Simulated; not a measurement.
# SnMn3Pb, PBE with spin-orbit coupling: a self-consistent calculation at fixed positions

Program: an electronic-structure code (development build), plane waves with its own PAW datasets. The cell is a known structure type with other elements put in, at an estimated volume. It was generated, and needn't be a real material.

## Input

Lengths are in Å, energies in eV and positions fractional. Keys for the starting density, mixing and convergence are left out.

```yaml
crystal:
  lattice:
    - [4.483045, 0.0, 0.0]
    - [0.0, 4.483045, 0.0]
    - [0.0, 0.0, 4.483045]
  atoms:
    - { symbol: Sn, position: [0.0, 0.0, 0.0] }
    - { symbol: Mn, position: [0.0, 0.5, 0.5] }
    - { symbol: Mn, position: [0.5, 0.0, 0.5] }
    - { symbol: Mn, position: [0.5, 0.5, 0.0] }
    - { symbol: Pb, position: [0.5, 0.5, 0.5] }
kpoints:
  mp_grid: { grid: [4, 4, 4], shift: [0.5, 0.5, 0.5] }
magnetization:
  noncollinear: true
  spin_orbit: true
scf:
  occupations: { method: fermi_dirac }
hamiltonian:
  pseudopotentials: { kind: paw_fr }
  xc: pbe
basis:
  ecutwfc: 420
```

## Result

- Free energy: -29656.9503 eV per cell, -5931.3901 eV per atom (its zero depends on the PAW datasets)
- Energy extrapolated to zero smearing: -29656.7150 eV per cell
- Valence electrons: 73
- k-points at the start of the run: 4
- Spin: spinor wavefunctions, with every site's spin moment under 0.01 μB

Electrons near each atom are the smooth valence density's integral over a sphere (radii in Å: Sn 1.40, Mn 1.40, Pb 1.40). The spheres may overlap, only waves up to 11 Å⁻¹ are summed, and the values aren't ionic charges.

| Atom | Electrons |
|---|---|
| Sn 1 | 12.04 |
| Mn 2 | 14.82 |
| Mn 3 | 14.82 |
| Mn 4 | 14.82 |
| Pb 5 | 13.40 |

Long-wave Fourier components of the smooth valence density, as its integral over the cell times exp(-iG·r), in electrons:

| h k l | d, Å | Re | Im |
|---|---|---|---|
| 0 0 1 | 4.483 | -12.2 | 0.00 |
| 0 1 0 | 4.483 | -12.2 | 0.00 |
| 1 0 0 | 4.483 | -12.2 | 0.00 |
| 0 1 1 | 3.170 | 5.65 | 0.00 |
| 0 1 -1 | 3.170 | 5.65 | 0.00 |
| 1 0 1 | 3.170 | 5.65 | 0.00 |
| 1 0 -1 | 3.170 | 5.65 | 0.00 |
| 1 1 0 | 3.170 | 5.65 | 0.00 |
| 1 -1 0 | 3.170 | 5.65 | 0.00 |
| 1 1 1 | 2.588 | 29.0 | 0.00 |
| 1 1 -1 | 2.588 | 29.0 | 0.00 |
| 1 -1 1 | 2.588 | 29.0 | 0.00 |
| 1 -1 -1 | 2.588 | 29.0 | 0.00 |
| 0 0 2 | 2.241 | 36.3 | 0.00 |

A later search on this cell and these settings reached a state 465 meV per atom lower, so the state above isn't the ground state.
